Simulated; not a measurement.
# CrNaS2, HSE06: a self-consistent calculation at fixed positions

Program: an electronic-structure code (development build), plane waves with its own PAW datasets. The cell matches entry 1527169 of the Crystallography Open Database, at 1.049 times its volume per atom.

## Input

Lengths are in Å, energies in eV and positions fractional. Keys for the starting density, mixing and convergence are left out.

```yaml
crystal:
  lattice:
    - [6.98123127, 0.0, 0.0]
    - [6.05807268, 3.46948903, 0.0]
    - [6.05807268, 1.61193277, 3.07230067]
  atoms:
    - { symbol: Cr, position: [0.0, 0.0, 0.0], spin: 3.0 }
    - { symbol: Na, position: [0.5, 0.5, 0.5] }
    - { symbol: S, position: [0.264, 0.264, 0.264] }
    - { symbol: S, position: [0.736, 0.736, 0.736] }
kpoints:
  mp_grid: { grid: [6, 6, 6], shift: [0, 0, 0] }
magnetization:
  spin_polarized: true
scf:
  occupations: { method: fermi_dirac }
hamiltonian:
  pseudopotentials: { kind: paw }
  xc: hse06
basis:
  ecutwfc: 420
```

## Result

- Free energy: -6673.0788 eV per cell, -1668.2697 eV per atom (its zero depends on the PAW datasets)
- Energy extrapolated to zero smearing: -6673.0788 eV per cell
- Valence electrons: 35
- k-points at the start of the run: 32
- Spin: collinear
- Total spin moment of the cell: about 3.0 μB

Electrons near each atom are the smooth valence density's integral over a sphere (radii in Å: Cr 1.40, Na 1.40, S 1.32). The spheres may overlap, only waves up to 11 Å⁻¹ are summed, and the values aren't ionic charges. The spin moments are the program's own, from other spheres that don't overlap.

| Atom | Electrons | Spin moment, μB |
|---|---|---|
| Cr 1 | 13.08 | 2.96 |
| Na 2 | 8.29 | 0.00 |
| S 3 | 5.41 | -0.11 |
| S 4 | 5.41 | -0.11 |

Long-wave Fourier components of the smooth valence density, as its integral over the cell times exp(-iG·r), in electrons:

| h k l | d, Å | Re | Im |
|---|---|---|---|
| 1 1 1 | 6.666 | 7.09 | 0.00 |
| 2 2 2 | 3.333 | 11.3 | 0.00 |
| 0 1 0 | 3.072 | 2.22 | 0.00 |
| 1 0 0 | 3.072 | 2.22 | 0.00 |
| 0 0 1 | 3.072 | 2.22 | 0.00 |
| 0 1 1 | 2.969 | 10.7 | 0.00 |
| 1 1 0 | 2.969 | 10.7 | 0.00 |
| 1 0 1 | 2.969 | 10.7 | 0.00 |
| 1 2 1 | 2.640 | 18.6 | 0.00 |
| 1 1 2 | 2.640 | 18.6 | 0.00 |
| 2 1 1 | 2.640 | 18.6 | 0.00 |
| 1 2 2 | 2.455 | 0.50 | 0.00 |
| 2 2 1 | 2.455 | 0.50 | 0.00 |
| 2 1 2 | 2.455 | 0.50 | 0.00 |

This state isn't known to be the ground state. A hybrid can settle in a wrong state on a partly filled d or f shell, so these values are doubtful.
